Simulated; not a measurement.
# AuH5Cu, r2SCAN: a self-consistent calculation at fixed positions

Program: an electronic-structure code (development build), plane waves with its own PAW datasets. The cell is a known structure type with other elements put in, at an estimated volume. It was generated, and needn't be a real material.

## Input

Lengths are in Å, energies in eV and positions fractional. Keys for the starting density, mixing and convergence are left out.

```yaml
crystal:
  lattice:
    - [5.099454, 0.0, 0.0]
    - [0.029615, 4.586284, 0.0]
    - [-0.520631, -1.029157, 3.214001]
  atoms:
    - { symbol: Au, position: [0.0, 0.0, 0.0] }
    - { symbol: H, position: [0.1389, 0.2717, 0.8031] }
    - { symbol: H, position: [0.8611, 0.7283, 0.1969] }
    - { symbol: H, position: [0.5, 0.5, 0.5] }
    - { symbol: H, position: [0.686, 0.1416, 0.8871] }
    - { symbol: H, position: [0.314, 0.8584, 0.1129] }
    - { symbol: Cu, position: [0.5, 0.5, 0.0] }
kpoints:
  mp_grid: { grid: [4, 4, 6], shift: [0.5, 0.0, 0.5] }
magnetization:
  spin_polarized: false
scf:
  occupations: { method: fermi_dirac }
  lower_state_search: "off"
hamiltonian:
  pseudopotentials: { kind: paw }
  xc: r2scan
basis:
  ecutwfc: 500
```

## Result

- Free energy: -19871.3097 eV per cell, -2838.7585 eV per atom (its zero depends on the PAW datasets)
- Energy extrapolated to zero smearing: -19871.2852 eV per cell
- Valence electrons: 43
- k-points at the start of the run: 48
- Spin: not polarised

Electrons near each atom are the smooth valence density's integral over a sphere (radii in Å: Au 1.40, H 0.66, Cu 1.40). The spheres may overlap, only waves up to 11 Å⁻¹ are summed, and the values aren't ionic charges.

| Atom | Electrons |
|---|---|
| Au 1 | 17.88 |
| H 2 | 0.60 |
| H 3 | 0.60 |
| H 4 | 0.65 |
| H 5 | 0.64 |
| H 6 | 0.64 |
| Cu 7 | 18.32 |

Long-wave Fourier components of the smooth valence density, as its integral over the cell times exp(-iG·r), in electrons:

| h k l | d, Å | Re | Im |
|---|---|---|---|
| 1 0 0 | 5.035 | -1.69 | 0.00 |
| 0 1 0 | 4.368 | -1.60 | 0.00 |
| 1 -1 0 | 3.370 | 28.3 | 0.00 |
| 1 1 0 | 3.233 | 27.6 | 0.00 |
| 0 0 1 | 3.214 | 28.0 | 0.00 |
| 0 1 -1 | 3.075 | -3.33 | 0.00 |
| 1 0 -1 | 2.927 | -2.47 | 0.00 |
| 1 1 -1 | 2.779 | 24.3 | 0.00 |
| 1 0 1 | 2.534 | -2.87 | 0.00 |
| 2 0 0 | 2.518 | 22.6 | 0.00 |
| 1 -1 1 | 2.493 | 20.8 | 0.00 |
| 0 1 1 | 2.278 | -1.62 | 0.00 |
| 2 -1 0 | 2.222 | -3.47 | 0.00 |
| 1 -1 -1 | 2.189 | 20.1 | 0.00 |

This state isn't known to be the ground state.
